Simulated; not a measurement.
# Ba4Si2Ga2N2, PBEsol: a self-consistent calculation at fixed positions

Program: an electronic-structure code (development build), plane waves with its own PAW datasets. The cell is a known structure type with other elements put in, at an estimated volume, with no exact symmetry. It was generated, and needn't be a real material.

## Input

Lengths are in Å, energies in eV and positions fractional. Keys for the starting density, mixing and convergence are left out.

```yaml
crystal:
  lattice:
    - [7.1574023, 0.06597229, 0.0267178]
    - [0.03831427, 4.22139357, 0.0240101]
    - [-2.94180243, 0.02284894, 8.92028855]
  atoms:
    - { symbol: Ba, position: [0.798646, 0.259344, 0.033723] }
    - { symbol: Ba, position: [0.199621, 0.743415, 0.971982] }
    - { symbol: Ba, position: [0.822019, 0.253237, 0.611117] }
    - { symbol: Ba, position: [0.185737, 0.742941, 0.384618] }
    - { symbol: Si, position: [0.325903, 0.251542, 0.692546] }
    - { symbol: Si, position: [0.663706, 0.758333, 0.293106] }
    - { symbol: Ga, position: [0.457519, 0.236349, 0.246377] }
    - { symbol: Ga, position: [0.536907, 0.745031, 0.748994] }
    - { symbol: "N", position: [0.185713, 0.256561, 0.176123] }
    - { symbol: "N", position: [0.812274, 0.76132, 0.821936] }
kpoints:
  mp_grid: { grid: [3, 4, 2], shift: [0.5, 0.0, 0.5] }
magnetization:
  spin_polarized: false
scf:
  occupations: { method: fermi_dirac }
  lower_state_search: "off"
hamiltonian:
  pseudopotentials: { kind: paw }
  xc: pbesol
basis:
  ecutwfc: 420
```

## Result

- Free energy: -32942.2334 eV per cell, -3294.2233 eV per atom (its zero depends on the PAW datasets)
- Energy extrapolated to zero smearing: -32942.2021 eV per cell
- Valence electrons: 84
- k-points at the start of the run: 12
- Spin: not polarised

Electrons near each atom are the smooth valence density's integral over a sphere (radii in Å: Ba 1.40, Si 1.40, Ga 1.40, N 1.02). The spheres may overlap, only waves up to 11 Å⁻¹ are summed, and the values aren't ionic charges.

| Atom | Electrons |
|---|---|
| Ba 1 | 7.39 |
| Ba 2 | 7.39 |
| Ba 3 | 7.36 |
| Ba 4 | 7.37 |
| Si 5 | 3.12 |
| Si 6 | 3.14 |
| Ga 7 | 12.44 |
| Ga 8 | 12.34 |
| N 9 | 4.74 |
| N 10 | 4.71 |

Long-wave Fourier components of the smooth valence density, as its integral over the cell times exp(-iG·r), in electrons:

| h k l | d, Å | Re | Im |
|---|---|---|---|
| 0 0 1 | 8.931 | 6.20 | -0.55 |
| 1 0 0 | 6.805 | -11.4 | -0.62 |
| 1 0 -1 | 6.463 | 16.9 | -0.04 |
| 1 0 1 | 4.750 | -11.6 | 0.20 |
| 0 0 2 | 4.465 | -18.1 | -1.38 |
| 1 0 -2 | 4.412 | 18.9 | -0.07 |
| 0 1 0 | 4.221 | -0.12 | 0.02 |
| 0 1 1 | 3.833 | -19.6 | -0.84 |
| 0 1 -1 | 3.800 | 19.2 | 0.75 |
| 1 1 0 | 3.621 | 1.08 | -0.17 |
| 2 0 -1 | 3.568 | -2.53 | -0.89 |
| 1 -1 0 | 3.554 | -2.48 | 0.67 |
| 1 1 -1 | 3.553 | -16.7 | -0.91 |
| 1 -1 -1 | 3.515 | 16.8 | -1.77 |

This state isn't known to be the ground state.
